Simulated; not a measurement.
# Cu6S6, PBE: a self-consistent calculation at fixed positions

Program: an electronic-structure code (development build), plane waves with its own PAW datasets. The cell is disordered. It was generated, and needn't be a real material.

## Input

Lengths are in Å, energies in eV and positions fractional. Keys for the starting density, mixing and convergence are left out.

```yaml
crystal:
  lattice:
    - [5.244349, 0.527705, 0.571933]
    - [-0.045339, 6.413162, 0.833725]
    - [0.06254, -0.841876, 6.399659]
  atoms:
    - { symbol: Cu, position: [0.992887, 0.985678, 0.11484] }
    - { symbol: Cu, position: [0.293114, 0.543028, 0.287825] }
    - { symbol: Cu, position: [0.377455, 0.705011, 0.899106] }
    - { symbol: Cu, position: [0.468512, 0.128046, 0.179522] }
    - { symbol: Cu, position: [0.331637, 0.901207, 0.527184] }
    - { symbol: Cu, position: [0.549857, 0.310223, 0.583217] }
    - { symbol: S, position: [0.037458, 0.237539, 0.43878] }
    - { symbol: S, position: [0.796627, 0.625723, 0.087783] }
    - { symbol: S, position: [0.057222, 0.554853, 0.663185] }
    - { symbol: S, position: [0.850921, 0.840722, 0.478716] }
    - { symbol: S, position: [0.688855, 0.994009, 0.816022] }
    - { symbol: S, position: [0.174441, 0.295532, 0.910625] }
kpoints:
  mp_grid: { grid: [4, 3, 3], shift: [0.5, 0.5, 0.5] }
magnetization:
  spin_polarized: false
scf:
  occupations: { method: fermi_dirac }
  lower_state_search: "off"
hamiltonian:
  pseudopotentials: { kind: paw }
  xc: pbe
basis:
  ecutwfc: 420
```

## Result

- Free energy: -45156.6778 eV per cell, -3763.0565 eV per atom (its zero depends on the PAW datasets)
- Energy extrapolated to zero smearing: -45156.5758 eV per cell
- Valence electrons: 150
- k-points at the start of the run: 18
- Spin: not polarised

Electrons near each atom are the smooth valence density's integral over a sphere (radii in Å: Cu 1.40, S 1.32). The spheres may overlap, only waves up to 11 Å⁻¹ are summed, and the values aren't ionic charges.

| Atom | Electrons |
|---|---|
| Cu 1 | 18.17 |
| Cu 2 | 18.11 |
| Cu 3 | 18.13 |
| Cu 4 | 18.13 |
| Cu 5 | 18.13 |
| Cu 6 | 18.06 |
| S 7 | 5.12 |
| S 8 | 4.98 |
| S 9 | 5.15 |
| S 10 | 5.13 |
| S 11 | 5.13 |
| S 12 | 5.12 |

Long-wave Fourier components of the smooth valence density, as the integral over the cell of the density times exp(-iG·r), in electrons:

| h k l | d, Å | Re | Im |
|---|---|---|---|
| 0 1 0 | 6.431 | 14.3 | 4.21 |
| 0 0 1 | 6.420 | -3.38 | -16.3 |
| 1 0 0 | 5.243 | -28.4 | -35.3 |
| 0 1 -1 | 4.572 | 14.7 | 18.9 |
| 0 1 1 | 4.515 | -0.58 | 2.30 |
| 1 1 0 | 4.294 | 23.7 | 17.0 |
| 1 0 1 | 4.286 | 3.25 | -4.20 |
| 1 0 -1 | 3.868 | 21.8 | 11.1 |
| 1 -1 0 | 3.867 | -9.31 | -0.86 |
| 1 1 1 | 3.703 | 19.6 | 2.70 |
| 1 1 -1 | 3.449 | -15.6 | -4.49 |
| 1 -1 1 | 3.444 | 14.7 | 6.20 |
| 0 2 0 | 3.215 | 6.75 | -4.34 |
| 0 0 2 | 3.210 | 9.23 | -20.8 |

This state isn't known to be the ground state.
